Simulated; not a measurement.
# ErAs, PBEsol: a self-consistent calculation at fixed positions

Program: an electronic-structure code (development build), plane waves with its own PAW datasets. The cell is a known structure type with other elements put in, then strained and with its atoms displaced. It was generated, and needn't be a real material.

## Input

Lengths are in Å, energies in eV and positions fractional. Keys for the starting density, mixing and convergence are left out.

```yaml
crystal:
  lattice:
    - [-0.080718, 2.732529, 2.667365]
    - [2.683509, -0.045732, 2.63238]
    - [2.658488, 2.672523, -0.020711]
  atoms:
    - { symbol: Er, position: [0.969212, 0.007884, 0.986261] }
    - { symbol: As, position: [0.528452, 0.494269, 0.494371] }
kpoints:
  mp_grid: { grid: [6, 6, 6], shift: [0.0, 0.0, 0.0] }
magnetization:
  spin_polarized: false
scf:
  occupations: { method: fermi_dirac }
  lower_state_search: "off"
hamiltonian:
  pseudopotentials: { kind: paw }
  xc: pbesol
basis:
  ecutwfc: 420
```

## Result

- Free energy: -16787.5578 eV per cell, -8393.7789 eV per atom (its zero depends on the PAW datasets)
- Energy extrapolated to zero smearing: -16787.3135 eV per cell
- Valence electrons: 37
- k-points at the start of the run: 112
- Spin: not polarised

Electrons near each atom are the smooth valence density's integral over a sphere (radii in Å: Er 1.40, As 1.40). The spheres may overlap, only waves up to 11 Å⁻¹ are summed, and the values aren't ionic charges.

| Atom | Electrons |
|---|---|
| Er 1 | 20.32 |
| As 2 | 14.48 |

Long-wave Fourier components of the smooth valence density, as its integral over the cell times exp(-iG·r), in electrons:

| h k l | d, Å | Re | Im |
|---|---|---|---|
| 1 0 0 | 3.183 | 4.45 | 4.80 |
| 0 1 0 | 3.128 | 4.51 | -1.12 |
| 0 0 1 | 3.092 | 4.45 | 0.91 |
| 1 1 1 | 3.060 | 4.14 | 4.48 |
| 1 0 1 | 2.724 | 22.4 | 2.37 |
| 0 1 1 | 2.709 | 22.9 | 1.17 |
| 1 1 0 | 2.660 | 22.3 | 0.57 |
| 1 -1 0 | 1.959 | 16.5 | 0.91 |
| 1 0 -1 | 1.918 | 16.3 | -0.41 |
| 2 1 1 | 1.907 | 15.3 | 2.04 |
| 0 1 -1 | 1.899 | 16.2 | -1.29 |
| 1 1 2 | 1.885 | 15.7 | 2.47 |
| 1 2 1 | 1.879 | 15.9 | 1.22 |
| 2 0 1 | 1.661 | 1.61 | 5.46 |

This state isn't known to be the ground state.
